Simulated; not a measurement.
# Sn4S4Ni6, BLYP: a self-consistent calculation at fixed positions

Program: an electronic-structure code (development build), plane waves with its own PAW datasets. The cell is a crystal's, with a point defect. It was generated, and needn't be a real material.

## Input

Lengths are in Å, energies in eV and positions fractional. Keys for the starting density, mixing and convergence are left out.

```yaml
crystal:
  lattice:
    - [8.386546, -4.57308, 0.104466]
    - [2.719216, 4.573173, 0.006031]
    - [2.764683, 1.483441, 4.544433]
  atoms:
    - { symbol: Sn, position: [0.234031, 0.740516, 0.522513] }
    - { symbol: Sn, position: [0.739832, 0.25005, 0.511802] }
    - { symbol: S, position: [0.104109, 0.29029, 0.242009] }
    - { symbol: Ni, position: [0.605543, 0.787351, 0.238945] }
    - { symbol: S, position: [0.401916, 0.156179, 0.819368] }
    - { symbol: S, position: [0.90847, 0.692286, 0.777805] }
    - { symbol: Sn, position: [0.014233, 0.011498, 0.976503] }
    - { symbol: Sn, position: [0.508574, 0.491385, 0.985559] }
    - { symbol: Ni, position: [0.991945, 0.530311, 0.492057] }
    - { symbol: Ni, position: [0.511416, 0.01505, 0.461328] }
    - { symbol: Ni, position: [0.266231, 0.251525, 0.487886] }
    - { symbol: Ni, position: [0.757057, 0.726497, 0.514875] }
    - { symbol: Ni, position: [0.254848, 0.739602, 0.004335] }
    - { symbol: S, position: [0.746283, 0.25768, 0.989218] }
kpoints:
  mp_grid: { grid: [2, 4, 4], shift: [0.0, 0.5, 0.0] }
magnetization:
  spin_polarized: false
scf:
  occupations: { method: fermi_dirac, width: 0.032 }
  lower_state_search: "off"
hamiltonian:
  pseudopotentials: { kind: paw }
  xc: blyp
basis:
  ecutwfc: 420
```

## Result

- Free energy: -62876.5699 eV per cell, -4491.1836 eV per atom (its zero depends on the PAW datasets)
- Energy extrapolated to zero smearing: -62876.5597 eV per cell
- Valence electrons: 188
- k-points at the start of the run: 16
- Spin: not polarised

Electrons near each atom are the smooth valence density's integral over a sphere (radii in Å: Sn 1.40, S 1.32, Ni 1.38). The spheres may overlap, only waves up to 11 Å⁻¹ are summed, and the values aren't ionic charges.

| Atom | Electrons |
|---|---|
| Sn 1 | 12.23 |
| Sn 2 | 12.25 |
| S 3 | 5.41 |
| Ni 4 | 17.72 |
| S 5 | 5.41 |
| S 6 | 5.56 |
| Sn 7 | 12.24 |
| Sn 8 | 12.33 |
| Ni 9 | 18.06 |
| Ni 10 | 17.91 |
| Ni 11 | 17.78 |
| Ni 12 | 17.88 |
| Ni 13 | 17.80 |
| S 14 | 5.53 |

Long-wave Fourier components of the smooth valence density, as its integral over the cell times exp(-iG·r), in electrons:

| h k l | d, Å | Re | Im |
|---|---|---|---|
| 1 0 0 | 8.957 | -10.4 | -2.97 |
| 1 0 1 | 4.753 | 2.68 | -0.83 |
| 0 1 0 | 4.597 | -0.68 | 23.4 |
| 0 1 1 | 4.571 | 10.8 | 4.41 |
| 0 0 1 | 4.524 | -38.8 | -11.7 |
| 2 0 0 | 4.479 | -11.6 | -13.4 |
| 1 1 1 | 4.462 | 63.3 | 9.44 |
| 1 -1 0 | 4.351 | -10.4 | 0.25 |
| 2 0 1 | 3.935 | -3.09 | -8.05 |
| 1 1 0 | 3.870 | -23.4 | -2.41 |
| 1 -1 -1 | 3.768 | -3.66 | 9.89 |
| 2 1 1 | 3.591 | -2.02 | -24.5 |
| 1 0 -1 | 3.571 | -6.69 | -26.4 |
| 2 -1 0 | 3.466 | -6.45 | 1.85 |

This state isn't known to be the ground state.
